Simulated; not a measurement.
# NiAs, r2SCAN0: a self-consistent calculation at fixed positions

Program: an electronic-structure code (development build), plane waves with its own PAW datasets. The cell is a known structure type with other elements put in, then strained and with its atoms displaced. It was generated, and needn't be a real material.

## Input

Lengths are in Å, energies in eV and positions fractional. Keys for the starting density, mixing and convergence are left out.

```yaml
crystal:
  lattice:
    - [0.039821, 2.585662, 2.569491]
    - [2.527528, 0.062771, 2.54654]
    - [2.573268, 2.608452, 0.017031]
  atoms:
    - { symbol: Ni, position: [0.04559, 0.993047, 0.93164], spin: 2.0 }
    - { symbol: As, position: [0.556309, 0.512716, 0.4664] }
kpoints:
  mp_grid: { grid: [6, 6, 6], shift: [0, 0, 0] }
magnetization:
  spin_polarized: true
scf:
  occupations: { method: fermi_dirac, width: 0.0308 }
hamiltonian:
  pseudopotentials: { kind: paw }
  xc: r2scan0
basis:
  ecutwfc: 500
```

## Result

- Free energy: -10706.1974 eV per cell, -5353.0987 eV per atom (its zero depends on the PAW datasets)
- Energy extrapolated to zero smearing: -10706.1974 eV per cell
- Valence electrons: 33
- k-points at the start of the run: 112
- Spin: collinear
- Total spin moment of the cell: about 1.0 μB

Electrons near each atom are the smooth valence density's integral over a sphere (radii in Å: Ni 1.38, As 1.40). The spheres may overlap, only waves up to 11 Å⁻¹ are summed, and the values aren't ionic charges. The spin moments are the program's own, from other spheres that don't overlap.

| Atom | Electrons | Spin moment, μB |
|---|---|---|
| Ni 1 | 17.41 | 1.35 |
| As 2 | 14.15 | -0.17 |

Long-wave Fourier components of the smooth valence density, as the integral over the cell of the density times exp(-iG·r), in electrons:

| h k l | d, Å | Re | Im |
|---|---|---|---|
| 1 1 1 | 2.988 | 3.48 | 4.79 |
| 0 0 1 | 2.962 | 2.46 | 3.55 |
| 1 0 0 | 2.927 | 3.55 | -0.34 |
| 0 1 0 | 2.892 | 3.50 | 1.38 |
| 1 0 1 | 2.564 | 21.1 | 0.54 |
| 1 1 0 | 2.549 | 20.1 | -6.69 |
| 0 1 1 | 2.529 | 19.7 | 6.82 |
| 1 1 2 | 1.832 | 14.4 | 5.55 |
| 2 1 1 | 1.822 | 15.0 | -4.47 |
| 1 0 -1 | 1.798 | 12.6 | -9.68 |
| 0 1 -1 | 1.794 | 14.9 | -5.42 |
| 1 2 1 | 1.793 | 15.3 | 0.30 |
| 1 -1 0 | 1.771 | 14.9 | -4.75 |
| 2 1 2 | 1.565 | 2.81 | 4.61 |

This state isn't known to be the ground state.
